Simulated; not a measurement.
# Hg2La2Cs2Se6, PBE: a self-consistent calculation at fixed positions

Program: an electronic-structure code (development build), plane waves with its own PAW datasets. The cell is strained, with displaced atoms. It was generated, and needn't be a real material.

## Input

Lengths are in Å, energies in eV and positions fractional. Keys for the starting density, mixing and convergence are left out.

```yaml
crystal:
  lattice:
    - [4.370282, 0.026351, 0.006638]
    - [2.138048, -8.172108, 0.045679]
    - [-0.017205, 0.061435, -11.471942]
  atoms:
    - { symbol: Hg, position: [0.468462, 0.091534, 0.752957] }
    - { symbol: Hg, position: [0.565882, 0.914458, 0.245133] }
    - { symbol: La, position: [0.968379, 0.999395, 0.998019] }
    - { symbol: La, position: [0.018474, 0.994104, 0.497518] }
    - { symbol: Cs, position: [0.729108, 0.512034, 0.753914] }
    - { symbol: Cs, position: [0.244906, 0.485459, 0.249974] }
    - { symbol: Se, position: [0.355145, 0.258011, 0.939335] }
    - { symbol: Se, position: [0.628176, 0.763482, 0.438854] }
    - { symbol: Se, position: [0.660303, 0.74442, 0.062865] }
    - { symbol: Se, position: [0.36515, 0.254062, 0.545711] }
    - { symbol: Se, position: [0.050973, 0.864664, 0.742279] }
    - { symbol: Se, position: [0.93304, 0.127545, 0.239803] }
kpoints:
  mp_grid: { grid: [4, 3, 2], shift: [0.5, 0.0, 0.5] }
magnetization:
  spin_polarized: false
scf:
  occupations: { method: fermi_dirac }
  lower_state_search: "off"
hamiltonian:
  pseudopotentials: { kind: paw }
  xc: pbe
basis:
  ecutwfc: 420
```

## Result

- Free energy: -84298.3822 eV per cell, -7024.8652 eV per atom (its zero depends on the PAW datasets)
- Energy extrapolated to zero smearing: -84298.3822 eV per cell
- Valence electrons: 176
- k-points at the start of the run: 12
- Spin: not polarised

Electrons near each atom are the smooth valence density's integral over a sphere (radii in Å: Hg 1.40, La 1.40, Cs 1.40, Se 1.40). The spheres may overlap, only waves up to 11 Å⁻¹ are summed, and the values aren't ionic charges.

| Atom | Electrons |
|---|---|
| Hg 1 | 18.58 |
| Hg 2 | 18.68 |
| La 3 | 8.14 |
| La 4 | 8.17 |
| Cs 5 | 6.69 |
| Cs 6 | 6.68 |
| Se 7 | 15.03 |
| Se 8 | 15.10 |
| Se 9 | 15.08 |
| Se 10 | 14.98 |
| Se 11 | 15.00 |
| Se 12 | 15.04 |

Long-wave Fourier components of the smooth valence density, as its integral over the cell times exp(-iG·r), in electrons:

| h k l | d, Å | Re | Im |
|---|---|---|---|
| 0 0 1 | 11.471 | 0.82 | -1.63 |
| 0 1 0 | 8.184 | 55.2 | 0.10 |
| 0 1 -1 | 6.696 | -18.2 | 0.66 |
| 0 1 1 | 6.630 | 15.8 | -2.47 |
| 0 0 2 | 5.736 | -17.1 | -1.02 |
| 0 1 -2 | 4.721 | -24.1 | -0.07 |
| 0 1 2 | 4.674 | -18.6 | -2.97 |
| 1 0 0 | 4.235 | -26.0 | 5.27 |
| 1 1 0 | 4.210 | -34.8 | 8.11 |
| 0 2 0 | 4.092 | -18.5 | 3.26 |
| 1 0 -1 | 3.973 | -20.8 | 4.54 |
| 1 0 1 | 3.972 | 25.1 | 3.23 |
| 1 1 -1 | 3.959 | 19.5 | -1.24 |
| 1 1 1 | 3.945 | -21.7 | 3.57 |

This state isn't known to be the ground state.
